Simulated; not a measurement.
# Cs2CdCl4, a composed functional: a self-consistent calculation at fixed positions

Program: an electronic-structure code (development build), plane waves with its own PAW datasets. The cell is strained, with displaced atoms. It was generated, and needn't be a real material.

## Input

Lengths are in Å, energies in eV and positions fractional. Keys for the starting density, mixing and convergence are left out.

```yaml
crystal:
  lattice:
    - [-0.001016, 5.128435, 0.036402]
    - [5.062667, -0.001016, -0.048166]
    - [2.608111, 2.5053, -8.250796]
  atoms:
    - { symbol: Cs, position: [0.39521, 0.354644, 0.286235] }
    - { symbol: Cs, position: [0.617857, 0.630149, 0.714962] }
    - { symbol: Cd, position: [0.013825, 0.987254, 0.995416] }
    - { symbol: Cl, position: [0.121189, 0.144859, 0.715455] }
    - { symbol: Cl, position: [0.822844, 0.859062, 0.284817] }
    - { symbol: Cl, position: [0.490236, 0.991092, 0.018788] }
    - { symbol: Cl, position: [0.037183, 0.509039, 0.983602] }
kpoints:
  mp_grid: { grid: [4, 4, 3], shift: [0.0, 0.5, 0.5] }
magnetization:
  spin_polarized: false
scf:
  occupations: { method: gaussian, width: 0.1478 }
  lower_state_search: "off"
hamiltonian:
  pseudopotentials: { kind: paw }
  xc:
    exchange: { pbe: { weight: 1.0, kappa: 1.201, mu: 0.2683 } }
    correlation: lda
basis:
  ecutwfc: 420
```

## Result

- Free energy: -24388.8231 eV per cell, -3484.1176 eV per atom (its zero depends on the PAW datasets)
- Energy extrapolated to zero smearing: -24388.8231 eV per cell
- Valence electrons: 66
- k-points at the start of the run: 24
- Spin: not polarised

Electrons near each atom are the smooth valence density's integral over a sphere (radii in Å: Cs 1.40, Cd 1.40, Cl 1.28). The spheres may overlap, only waves up to 11 Å⁻¹ are summed, and the values aren't ionic charges.

| Atom | Electrons |
|---|---|
| Cs 1 | 6.73 |
| Cs 2 | 6.72 |
| Cd 3 | 18.91 |
| Cl 4 | 6.36 |
| Cl 5 | 6.34 |
| Cl 6 | 6.37 |
| Cl 7 | 6.38 |

Long-wave Fourier components of the smooth valence density, as its integral over the cell times exp(-iG·r), in electrons:

| h k l | d, Å | Re | Im |
|---|---|---|---|
| 0 0 1 | 8.243 | 25.5 | 0.44 |
| 1 0 0 | 4.916 | 14.3 | -1.58 |
| 1 0 1 | 4.877 | 18.7 | 0.12 |
| 0 1 1 | 4.865 | 16.8 | 0.82 |
| 0 1 0 | 4.814 | 16.2 | 1.54 |
| 0 0 2 | 4.122 | 7.60 | 0.86 |
| 1 0 -1 | 3.776 | 13.5 | -5.91 |
| 0 1 2 | 3.759 | 14.6 | 1.01 |
| 1 0 2 | 3.723 | 15.5 | -1.58 |
| 0 1 -1 | 3.689 | 14.3 | 2.77 |
| 1 -1 0 | 3.603 | 22.7 | -0.78 |
| 1 1 1 | 3.602 | 22.9 | 2.63 |
| 1 -1 -1 | 3.330 | 3.44 | -2.51 |
| 1 1 2 | 3.305 | 1.51 | 1.33 |

This state isn't known to be the ground state.
